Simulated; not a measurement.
# Tl5Ag, r2SCAN with spin-orbit coupling: a self-consistent calculation at fixed positions

Program: an electronic-structure code (development build), plane waves with its own PAW datasets. The cell is a known structure type with other elements put in, then strained and with its atoms displaced. It was generated, and needn't be a real material.

## Input

Lengths are in Å, energies in eV and positions fractional. Keys for the starting density, mixing and convergence are left out.

```yaml
crystal:
  lattice:
    - [-0.057643, 4.319694, 4.124028]
    - [4.325652, -0.009611, 4.075996]
    - [4.254427, 4.200437, 0.061614]
  atoms:
    - { symbol: Tl, position: [0.685832, 0.5779, 0.649854] }
    - { symbol: Tl, position: [0.125419, 0.635536, 0.650017] }
    - { symbol: Tl, position: [0.605247, 0.599577, 0.151992] }
    - { symbol: Tl, position: [0.617391, 0.1512, 0.615328] }
    - { symbol: Ag, position: [0.002231, 0.975098, 0.051218] }
    - { symbol: Tl, position: [0.226286, 0.283156, 0.227037] }
kpoints:
  mp_grid: { grid: [4, 4, 4], shift: [0.5, 0.0, 0.5] }
magnetization:
  noncollinear: true
  spin_orbit: true
scf:
  occupations: { method: fermi_dirac }
hamiltonian:
  pseudopotentials: { kind: paw_fr }
  xc: r2scan
basis:
  ecutwfc: 500
```

## Result

- Free energy: -64722.0826 eV per cell, -10787.0138 eV per atom (its zero depends on the PAW datasets)
- Energy extrapolated to zero smearing: -64722.0394 eV per cell
- Valence electrons: 84
- k-points at the start of the run: 32
- Spin: spinor wavefunctions, with every site's spin moment under 0.01 μB

Electrons near each atom are the smooth valence density's integral over a sphere (radii in Å: Tl 1.40, Ag 1.40). The spheres may overlap, only waves up to 11 Å⁻¹ are summed, and the values aren't ionic charges.

| Atom | Electrons |
|---|---|
| Tl 1 | 11.45 |
| Tl 2 | 11.43 |
| Tl 3 | 11.48 |
| Tl 4 | 11.46 |
| Ag 5 | 17.87 |
| Tl 6 | 11.30 |

Long-wave Fourier components of the smooth valence density, as its integral over the cell times exp(-iG·r), in electrons:

| h k l | d, Å | Re | Im |
|---|---|---|---|
| 1 0 0 | 4.950 | 5.41 | 4.88 |
| 0 1 0 | 4.873 | -3.81 | 2.69 |
| 1 1 1 | 4.866 | 1.42 | -7.51 |
| 0 0 1 | 4.769 | 3.27 | -0.37 |
| 0 1 1 | 4.317 | 6.17 | -1.67 |
| 1 0 1 | 4.262 | 3.75 | -6.49 |
| 1 1 0 | 4.068 | 9.30 | 2.98 |
| 1 -1 0 | 3.080 | 17.9 | -6.38 |
| 1 1 2 | 2.989 | 17.8 | -4.01 |
| 2 1 1 | 2.982 | 20.3 | 6.31 |
| 1 2 1 | 2.966 | 19.0 | -0.12 |
| 1 0 -1 | 2.955 | 18.9 | -0.79 |
| 0 1 -1 | 2.905 | 17.1 | 6.27 |
| 1 -1 -1 | 2.611 | 14.4 | 20.2 |

This state isn't known to be the ground state.
